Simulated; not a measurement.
# LiBF4Ge, PBE: a self-consistent calculation at fixed positions

Program: an electronic-structure code (development build), plane waves with its own PAW datasets. The cell is a slab in vacuum. It was generated, and needn't be a real material.

## Input

Lengths are in Å, energies in eV and positions fractional. Keys for the starting density, mixing and convergence are left out.

```yaml
crystal:
  lattice:
    - [4.851125, 0.0, 0.0]
    - [2.324362, -4.029702, 0.0]
    - [0.0, 0.0, 22.06617239]
  atoms:
    - { symbol: Li, position: [0.475794, 0.452867, 0.42562987] }
    - { symbol: B, position: [0.085048, 0.124287, 0.47617045] }
    - { symbol: F, position: [0.660836, 0.109383, 0.57437013] }
    - { symbol: F, position: [0.768557, 0.939714, 0.44733542] }
    - { symbol: F, position: [0.465898, 0.678724, 0.515178] }
    - { symbol: F, position: [0.063446, 0.497902, 0.5484467] }
    - { symbol: Ge, position: [0.718995, 0.794799, 0.51678552] }
kpoints:
  mp_grid: { grid: [4, 5, 1], shift: [0.5, 0.0, 0.0] }
magnetization:
  spin_polarized: false
scf:
  occupations: { method: fermi_dirac }
hamiltonian:
  pseudopotentials: { kind: paw }
  xc: pbe
basis:
  ecutwfc: 420
```

## Result

- Free energy: -7882.3829 eV per cell, -1126.0547 eV per atom (its zero depends on the PAW datasets)
- Energy extrapolated to zero smearing: -7882.3407 eV per cell
- Valence electrons: 48
- k-points at the start of the run: 10
- Spin: not polarised

Electrons near each atom are the smooth valence density's integral over a sphere (radii in Å: Li 1.40, B 1.15, F 0.96, Ge 1.40). The spheres may overlap, only waves up to 11 Å⁻¹ are summed, and the values aren't ionic charges.

| Atom | Electrons |
|---|---|
| Li 1 | 2.42 |
| B 2 | 2.10 |
| F 3 | 6.66 |
| F 4 | 6.75 |
| F 5 | 6.89 |
| F 6 | 6.76 |
| Ge 7 | 15.73 |

Long-wave Fourier components of the smooth valence density, as its integral over the cell times exp(-iG·r), in electrons:

| h k l | d, Å | Re | Im |
|---|---|---|---|
| 0 0 1 | 22.066 | -45.7 | 3.42 |
| 0 0 2 | 11.033 | 39.4 | -6.40 |
| 0 0 3 | 7.355 | -30.2 | 8.56 |
| 0 0 4 | 5.516 | 20.1 | -9.70 |
| 0 0 5 | 4.413 | -10.5 | 9.91 |
| 1 0 0 | 4.202 | -5.37 | 17.2 |
| 1 0 1 | 4.128 | 4.15 | -16.5 |
| 1 0 -1 | 4.128 | 6.03 | -16.2 |
| 1 1 0 | 4.110 | -11.4 | 9.55 |
| 1 1 1 | 4.040 | 10.1 | -10.8 |
| 1 1 -1 | 4.040 | 12.3 | -5.96 |
| 0 1 0 | 4.030 | 4.05 | 12.1 |
| 0 1 1 | 3.964 | -3.17 | -13.2 |
| 0 1 -1 | 3.964 | -4.11 | -11.6 |

This state isn't known to be the ground state.
